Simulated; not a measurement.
# C2BrH5, B3LYP: a self-consistent calculation at fixed positions

Program: an electronic-structure code (development build), plane waves with its own PAW datasets. The system is an isolated atom, molecule or cluster in a periodic box.

## Input

Lengths are in Å, energies in eV and positions fractional. Keys for the starting density, mixing and convergence are left out.

```yaml
crystal:
  lattice:
    - [12.798051, 0.0, 0.0]
    - [0.0, 13.028535, 0.0]
    - [0.0, 0.0, 12.020019]
  atoms:
    - { symbol: C, position: [0.547198229, 0.495868266, 0.501968458] }
    - { symbol: C, position: [0.443914009, 0.559395139, 0.500648415] }
    - { symbol: Br, position: [0.531140237, 0.377991747, 0.590293622] }
    - { symbol: H, position: [0.560065787, 0.488169691, 0.409706378] }
    - { symbol: H, position: [0.615200893, 0.537697223, 0.519585948] }
    - { symbol: H, position: [0.433599305, 0.58011935, 0.586306265] }
    - { symbol: H, position: [0.384799107, 0.514670478, 0.470785494] }
    - { symbol: H, position: [0.454052206, 0.622008253, 0.45821872] }
kpoints:
  mp_grid: { grid: [1, 1, 1], shift: [0, 0, 0] }
magnetization:
  spin_polarized: false
scf:
  occupations: { method: fixed }
hamiltonian:
  pseudopotentials: { kind: paw }
  xc: b3lyp
basis:
  ecutwfc: 420
```

## Result

- Free energy: -3379.2227 eV per cell, -422.4028 eV per atom (its zero depends on the PAW datasets)
- Valence electrons: 20
- k-points at the start of the run: 1
- Spin: not polarised

Electrons near each atom are the smooth valence density's integral over a sphere (radii in Å: C 1.06, Br 1.40, H 0.66). The spheres may overlap, only waves up to 11 Å⁻¹ are summed, and the values aren't ionic charges.

| Atom | Electrons |
|---|---|
| C 1 | 4.47 |
| C 2 | 4.83 |
| Br 3 | 6.24 |
| H 4 | 0.85 |
| H 5 | 0.94 |
| H 6 | 0.91 |
| H 7 | 0.97 |
| H 8 | 1.05 |

Long-wave Fourier components of the smooth valence density, as its integral over the cell times exp(-iG·r), in electrons:

| h k l | d, Å | Re | Im |
|---|---|---|---|
| 0 1 0 | 13.028 | -16.7 | -2.04 |
| 1 0 0 | 12.798 | -18.1 | 0.77 |
| 0 0 1 | 12.020 | -17.8 | 3.37 |
| 1 1 0 | 9.130 | 16.8 | 1.43 |
| 1 -1 0 | 9.130 | 13.4 | -2.55 |
| 0 1 1 | 8.835 | 17.3 | -1.03 |
| 0 1 -1 | 8.835 | 12.8 | 3.51 |
| 1 0 1 | 8.762 | 15.5 | -3.65 |
| 1 0 -1 | 8.762 | 16.6 | 2.61 |
| 1 1 1 | 7.271 | -16.8 | 1.70 |
| 1 1 -1 | 7.271 | -13.3 | -3.42 |
| 1 -1 1 | 7.271 | -9.62 | 3.29 |
| 1 -1 -1 | 7.271 | -14.5 | -0.04 |
| 0 2 0 | 6.514 | 9.43 | 1.54 |

This state isn't known to be the ground state.
